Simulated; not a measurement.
# CdRhF6, PBE: a self-consistent calculation at fixed positions

Program: an electronic-structure code (development build), plane waves with its own PAW datasets. The cell is a known structure type with other elements put in, then strained and with its atoms displaced. It was generated, and needn't be a real material.

## Input

Lengths are in Å, energies in eV and positions fractional. Keys for the starting density, mixing and convergence are left out.

```yaml
crystal:
  lattice:
    - [2.702377, 4.420412, 0.108148]
    - [-2.45457, 4.27734, -0.184157]
    - [0.184206, -2.939306, 4.428753]
  atoms:
    - { symbol: Cd, position: [0.490053, 0.514278, 0.491875] }
    - { symbol: Rh, position: [0.974453, 0.978541, 0.989282] }
    - { symbol: F, position: [0.224461, 0.602889, 0.757171] }
    - { symbol: F, position: [0.920573, 0.209738, 0.773973] }
    - { symbol: F, position: [0.624237, 0.923414, 0.775124] }
    - { symbol: F, position: [0.767891, 0.384031, 0.246859] }
    - { symbol: F, position: [0.079065, 0.786379, 0.219864] }
    - { symbol: F, position: [0.351989, 0.07162, 0.268846] }
kpoints:
  mp_grid: { grid: [4, 5, 4], shift: [0.5, 0.5, 0.0] }
magnetization:
  spin_polarized: false
scf:
  occupations: { method: fermi_dirac }
  lower_state_search: "off"
hamiltonian:
  pseudopotentials: { kind: paw }
  xc: pbe
basis:
  ecutwfc: 420
```

## Result

- Free energy: -19502.2695 eV per cell, -2437.7837 eV per atom (its zero depends on the PAW datasets)
- Energy extrapolated to zero smearing: -19502.1565 eV per cell
- Valence electrons: 79
- k-points at the start of the run: 40
- Spin: not polarised

Electrons near each atom are the smooth valence density's integral over a sphere (radii in Å: Cd 1.40, Rh 1.40, F 0.96). The spheres may overlap, only waves up to 11 Å⁻¹ are summed, and the values aren't ionic charges.

| Atom | Electrons |
|---|---|
| Cd 1 | 18.91 |
| Rh 2 | 18.47 |
| F 3 | 6.79 |
| F 4 | 6.74 |
| F 5 | 6.89 |
| F 6 | 6.81 |
| F 7 | 6.89 |
| F 8 | 6.73 |

Long-wave Fourier components of the smooth valence density, as its integral over the cell times exp(-iG·r), in electrons:

| h k l | d, Å | Re | Im |
|---|---|---|---|
| 1 0 0 | 4.409 | 1.35 | 0.50 |
| 0 0 1 | 4.380 | -0.29 | 0.05 |
| 1 1 -1 | 4.152 | 4.16 | 5.91 |
| 0 1 0 | 3.964 | 1.28 | 2.81 |
| 0 1 -1 | 3.798 | 29.0 | 0.06 |
| 1 1 0 | 3.586 | 29.3 | 2.49 |
| 1 0 -1 | 3.578 | 30.7 | 2.49 |
| 1 0 1 | 2.784 | 21.3 | 4.27 |
| 1 1 -2 | 2.649 | 16.7 | 3.12 |
| 2 1 -1 | 2.586 | 6.28 | 0.09 |
| 1 -1 0 | 2.562 | 8.76 | 2.07 |
| 0 1 1 | 2.483 | 19.4 | 1.96 |
| 1 2 -1 | 2.460 | 6.53 | 0.45 |
| 0 1 -2 | 2.362 | -8.04 | 0.42 |

This state isn't known to be the ground state.
